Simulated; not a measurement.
# YNa2Rh2, PBE: a self-consistent calculation at fixed positions

Program: an electronic-structure code (development build), plane waves with its own PAW datasets. The cell is a known structure type with other elements put in, then strained and with its atoms displaced. It was generated, and needn't be a real material.

## Input

Lengths are in Å, energies in eV and positions fractional. Keys for the starting density, mixing and convergence are left out.

```yaml
crystal:
  lattice:
    - [0.002607, 4.189518, -0.000351]
    - [4.19344, 0.002607, 0.000319]
    - [2.097631, 2.096495, -5.157681]
  atoms:
    - { symbol: "Y", position: [0.054422, 0.065548, 0.923213] }
    - { symbol: Na, position: [0.388163, 0.377861, 0.256216] }
    - { symbol: Na, position: [0.627995, 0.683746, 0.720347] }
    - { symbol: Rh, position: [0.79914, 0.291548, 0.520467] }
    - { symbol: Rh, position: [0.225011, 0.790526, 0.486858] }
kpoints:
  mp_grid: { grid: [5, 5, 4], shift: [0.5, 0.0, 0.5] }
magnetization:
  spin_polarized: false
scf:
  occupations: { method: fermi_dirac }
  lower_state_search: "off"
hamiltonian:
  pseudopotentials: { kind: paw }
  xc: pbe
basis:
  ecutwfc: 420
```

## Result

- Free energy: -19623.9559 eV per cell, -3924.7912 eV per atom (its zero depends on the PAW datasets)
- Energy extrapolated to zero smearing: -19623.9033 eV per cell
- Valence electrons: 63
- k-points at the start of the run: 50
- Spin: not polarised

Electrons near each atom are the smooth valence density's integral over a sphere (radii in Å: Y 1.40, Na 1.40, Rh 1.40). The spheres may overlap, only waves up to 11 Å⁻¹ are summed, and the values aren't ionic charges.

| Atom | Electrons |
|---|---|
| Y 1 | 8.84 |
| Na 2 | 9.00 |
| Na 3 | 9.22 |
| Rh 4 | 16.34 |
| Rh 5 | 16.30 |

Long-wave Fourier components of the smooth valence density, as its integral over the cell times exp(-iG·r), in electrons:

| h k l | d, Å | Re | Im |
|---|---|---|---|
| 0 0 1 | 5.158 | -23.5 | 4.38 |
| 0 1 0 | 3.885 | -2.08 | -1.08 |
| 0 1 1 | 3.885 | -1.47 | 1.01 |
| 1 0 1 | 3.882 | -10.6 | 1.61 |
| 1 0 0 | 3.881 | 1.60 | -2.16 |
| 1 1 1 | 2.966 | -0.85 | 3.40 |
| 1 -1 0 | 2.962 | -2.47 | -1.55 |
| 0 1 -1 | 2.659 | 11.5 | -5.96 |
| 0 1 2 | 2.659 | 9.21 | 3.19 |
| 1 0 2 | 2.658 | 22.6 | 2.64 |
| 1 0 -1 | 2.658 | 10.1 | -4.38 |
| 0 0 2 | 2.579 | 8.42 | 0.87 |
| 1 1 2 | 2.571 | 18.6 | -5.25 |
| 1 1 0 | 2.571 | 18.4 | -8.36 |

This state isn't known to be the ground state.
